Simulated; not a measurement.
# Ge2Cd2P4Sc, PBE: a self-consistent calculation at fixed positions

Program: an electronic-structure code (development build), plane waves with its own PAW datasets. The cell is a crystal's, with a point defect. It was generated, and needn't be a real material.

## Input

Lengths are in Å, energies in eV and positions fractional. Keys for the starting density, mixing and convergence are left out.

```yaml
crystal:
  lattice:
    - [0.0241, 6.028151, -0.02212]
    - [6.011174, 0.0241, -0.022374]
    - [3.038625, 3.046875, -5.665853]
  atoms:
    - { symbol: Ge, position: [0.49763, 0.45196, 0.016861] }
    - { symbol: Ge, position: [0.208911, 0.724058, 0.514302] }
    - { symbol: Cd, position: [0.982665, 0.97634, 0.017203] }
    - { symbol: Cd, position: [0.749248, 0.246359, 0.505516] }
    - { symbol: P, position: [0.400182, 0.425165, 0.715514] }
    - { symbol: P, position: [0.583847, 0.140108, 0.259235] }
    - { symbol: P, position: [0.862737, 0.843658, 0.75943] }
    - { symbol: P, position: [0.113928, 0.613112, 0.273528] }
    - { symbol: Sc, position: [0.475553, 0.069417, 0.984104] }
kpoints:
  mp_grid: { grid: [4, 4, 3], shift: [0.0, 0.0, 0.5] }
magnetization:
  spin_polarized: false
scf:
  occupations: { method: fermi_dirac }
  lower_state_search: "off"
hamiltonian:
  pseudopotentials: { kind: paw }
  xc: pbe
basis:
  ecutwfc: 420
```

## Result

- Free energy: -30256.1585 eV per cell, -3361.7954 eV per atom (its zero depends on the PAW datasets)
- Energy extrapolated to zero smearing: -30256.0587 eV per cell
- Valence electrons: 99
- k-points at the start of the run: 26
- Spin: not polarised

Electrons near each atom are the smooth valence density's integral over a sphere (radii in Å: Ge 1.40, Cd 1.40, P 1.39, Sc 1.40). The spheres may overlap, only waves up to 11 Å⁻¹ are summed, and the values aren't ionic charges.

| Atom | Electrons |
|---|---|
| Ge 1 | 13.17 |
| Ge 2 | 12.99 |
| Cd 3 | 18.78 |
| Cd 4 | 18.89 |
| P 5 | 4.60 |
| P 6 | 4.65 |
| P 7 | 4.46 |
| P 8 | 4.52 |
| Sc 9 | 9.96 |

Long-wave Fourier components of the smooth valence density, as its integral over the cell times exp(-iG·r), in electrons:

| h k l | d, Å | Re | Im |
|---|---|---|---|
| 0 0 1 | 5.643 | 7.61 | -0.61 |
| 1 0 1 | 5.333 | -6.59 | -5.74 |
| 0 1 1 | 5.322 | 14.1 | 0.21 |
| 1 0 0 | 5.301 | -1.71 | 6.01 |
| 0 1 0 | 5.289 | 10.4 | -9.26 |
| 1 1 1 | 4.273 | -7.56 | 3.15 |
| 1 -1 0 | 4.239 | -6.89 | -10.1 |
| 1 1 2 | 3.424 | 42.4 | -5.00 |
| 1 1 0 | 3.390 | 40.6 | 22.2 |
| 1 -1 -1 | 3.390 | 43.9 | -10.9 |
| 1 -1 1 | 3.389 | 42.4 | -2.52 |
| 1 0 2 | 3.202 | -0.25 | 3.13 |
| 0 1 2 | 3.200 | 9.95 | -7.46 |
| 1 0 -1 | 3.181 | -4.79 | -2.66 |

This state isn't known to be the ground state.
